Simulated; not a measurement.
# Rb2OsCl6, a composed functional: a self-consistent calculation at fixed positions

Program: an electronic-structure code (development build), plane waves with its own PAW datasets. The cell is a known structure type with other elements put in, then strained and with its atoms displaced. It was generated, and needn't be a real material.

## Input

Lengths are in Å, energies in eV and positions fractional. Keys for the starting density, mixing and convergence are left out.

```yaml
crystal:
  lattice:
    - [-0.081255, 4.882391, 4.995499]
    - [4.660723, 0.051796, 4.862449]
    - [4.721816, 4.810434, -0.009297]
  atoms:
    - { symbol: Rb, position: [0.250018, 0.250303, 0.256892] }
    - { symbol: Rb, position: [0.763187, 0.733612, 0.757269] }
    - { symbol: Os, position: [0.009375, 0.998589, 0.983797] }
    - { symbol: Cl, position: [0.754532, 0.241281, 0.243944] }
    - { symbol: Cl, position: [0.243848, 0.747246, 0.237798] }
    - { symbol: Cl, position: [0.23886, 0.769807, 0.756409] }
    - { symbol: Cl, position: [0.765516, 0.244035, 0.741344] }
    - { symbol: Cl, position: [0.242308, 0.242479, 0.76483] }
    - { symbol: Cl, position: [0.747258, 0.750915, 0.246171] }
kpoints:
  mp_grid: { grid: [3, 4, 3], shift: [0.0, 0.5, 0.5] }
magnetization:
  spin_polarized: false
scf:
  occupations: { method: fermi_dirac }
  lower_state_search: "off"
hamiltonian:
  pseudopotentials: { kind: paw }
  xc: { exchange: r2scan, correlation: pbesol }
basis:
  ecutwfc: 500
```

## Result

- Free energy: -24511.5769 eV per cell, -2723.5085 eV per atom (its zero depends on the PAW datasets)
- Energy extrapolated to zero smearing: -24511.4349 eV per cell
- Valence electrons: 76
- k-points at the start of the run: 18
- Spin: not polarised

Electrons near each atom are the smooth valence density's integral over a sphere (radii in Å: Rb 1.40, Os 1.40, Cl 1.28). The spheres may overlap, only waves up to 11 Å⁻¹ are summed, and the values aren't ionic charges.

| Atom | Electrons |
|---|---|
| Rb 1 | 7.47 |
| Rb 2 | 7.47 |
| Os 3 | 14.88 |
| Cl 4 | 6.28 |
| Cl 5 | 6.29 |
| Cl 6 | 6.41 |
| Cl 7 | 6.29 |
| Cl 8 | 6.29 |
| Cl 9 | 6.23 |

Long-wave Fourier components of the smooth valence density, as its integral over the cell times exp(-iG·r), in electrons:

| h k l | d, Å | Re | Im |
|---|---|---|---|
| 1 0 0 | 5.682 | 15.4 | -0.72 |
| 0 0 1 | 5.573 | 14.4 | 1.22 |
| 1 1 1 | 5.556 | 14.8 | 0.68 |
| 0 1 0 | 5.480 | 13.8 | 0.03 |
| 1 1 0 | 4.931 | 10.5 | -1.51 |
| 1 0 1 | 4.819 | 10.5 | 1.44 |
| 0 1 1 | 4.730 | 10.5 | 2.52 |
| 2 1 1 | 3.491 | 11.6 | -1.52 |
| 1 0 -1 | 3.465 | 11.4 | -3.17 |
| 0 1 -1 | 3.404 | 11.2 | -0.45 |
| 1 -1 0 | 3.382 | 11.3 | -1.46 |
| 1 1 2 | 3.370 | 11.2 | -0.26 |
| 1 2 1 | 3.365 | 11.3 | 1.56 |
| 2 1 0 | 3.003 | 9.23 | -1.07 |

This state isn't known to be the ground state.
